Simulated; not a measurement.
# InLu3NSi2Ba, PBE: a self-consistent calculation at fixed positions

Program: an electronic-structure code (development build), plane waves with its own PAW datasets. The cell is a stack of two films. It was generated, and needn't be a real material.

## Input

Lengths are in Å, energies in eV and positions fractional. Keys for the starting density, mixing and convergence are left out.

```yaml
crystal:
  lattice:
    - [4.626847, -0.00432, -0.001717]
    - [0.00453, -4.847066, 0.011727]
    - [-0.003466, -0.022572, 9.32519]
  atoms:
    - { symbol: In, position: [0.073681, 0.559507, 0.388217] }
    - { symbol: Lu, position: [0.571935, 0.570249, 0.122137] }
    - { symbol: Lu, position: [0.074376, 0.056189, 0.131722] }
    - { symbol: Lu, position: [0.566004, 0.056429, 0.391161] }
    - { symbol: "N", position: [0.579892, 0.08124, 0.136288] }
    - { symbol: Si, position: [0.299006, 0.292426, 0.912439] }
    - { symbol: Si, position: [0.29817, 0.311473, 0.653672] }
    - { symbol: Ba, position: [0.792466, 0.792638, 0.787111] }
kpoints:
  mp_grid: { grid: [4, 4, 2], shift: [0.0, 0.5, 0.5] }
magnetization:
  spin_polarized: false
scf:
  occupations: { method: gaussian, width: 0.079 }
  lower_state_search: "off"
hamiltonian:
  pseudopotentials: { kind: paw }
  xc: pbe
basis:
  ecutwfc: 420
```

## Result

- Free energy: -57403.0498 eV per cell, -7175.3812 eV per atom (its zero depends on the PAW datasets)
- Energy extrapolated to zero smearing: -57403.0394 eV per cell
- Valence electrons: 111
- k-points at the start of the run: 16
- Spin: not polarised

Electrons near each atom are the smooth valence density's integral over a sphere (radii in Å: In 1.40, Lu 1.40, N 1.02, Si 1.40, Ba 1.40). The spheres may overlap, only waves up to 11 Å⁻¹ are summed, and the values aren't ionic charges.

| Atom | Electrons |
|---|---|
| In 1 | 11.45 |
| Lu 2 | 22.92 |
| Lu 3 | 23.06 |
| Lu 4 | 22.77 |
| N 5 | 4.80 |
| Si 6 | 3.33 |
| Si 7 | 3.07 |
| Ba 8 | 7.36 |

Long-wave Fourier components of the smooth valence density, as its integral over the cell times exp(-iG·r), in electrons:

| h k l | d, Å | Re | Im |
|---|---|---|---|
| 0 0 1 | 9.325 | 11.7 | -47.3 |
| 0 1 0 | 4.847 | 14.7 | -2.80 |
| 0 0 2 | 4.663 | -1.01 | -12.8 |
| 1 0 0 | 4.627 | -13.7 | 6.75 |
| 0 1 1 | 4.309 | -10.7 | -6.39 |
| 0 1 -1 | 4.292 | -0.09 | 13.1 |
| 1 0 -1 | 4.146 | 3.62 | -9.53 |
| 1 0 1 | 4.144 | 5.43 | 7.75 |
| 0 1 2 | 3.368 | -0.35 | 2.33 |
| 0 1 -2 | 3.352 | -2.39 | -9.39 |
| 1 1 0 | 3.350 | -2.38 | -1.90 |
| 1 -1 0 | 3.344 | 13.1 | -0.50 |
| 1 0 -2 | 3.285 | -0.82 | 2.92 |
| 1 0 2 | 3.283 | -8.32 | -7.15 |

This state isn't known to be the ground state.
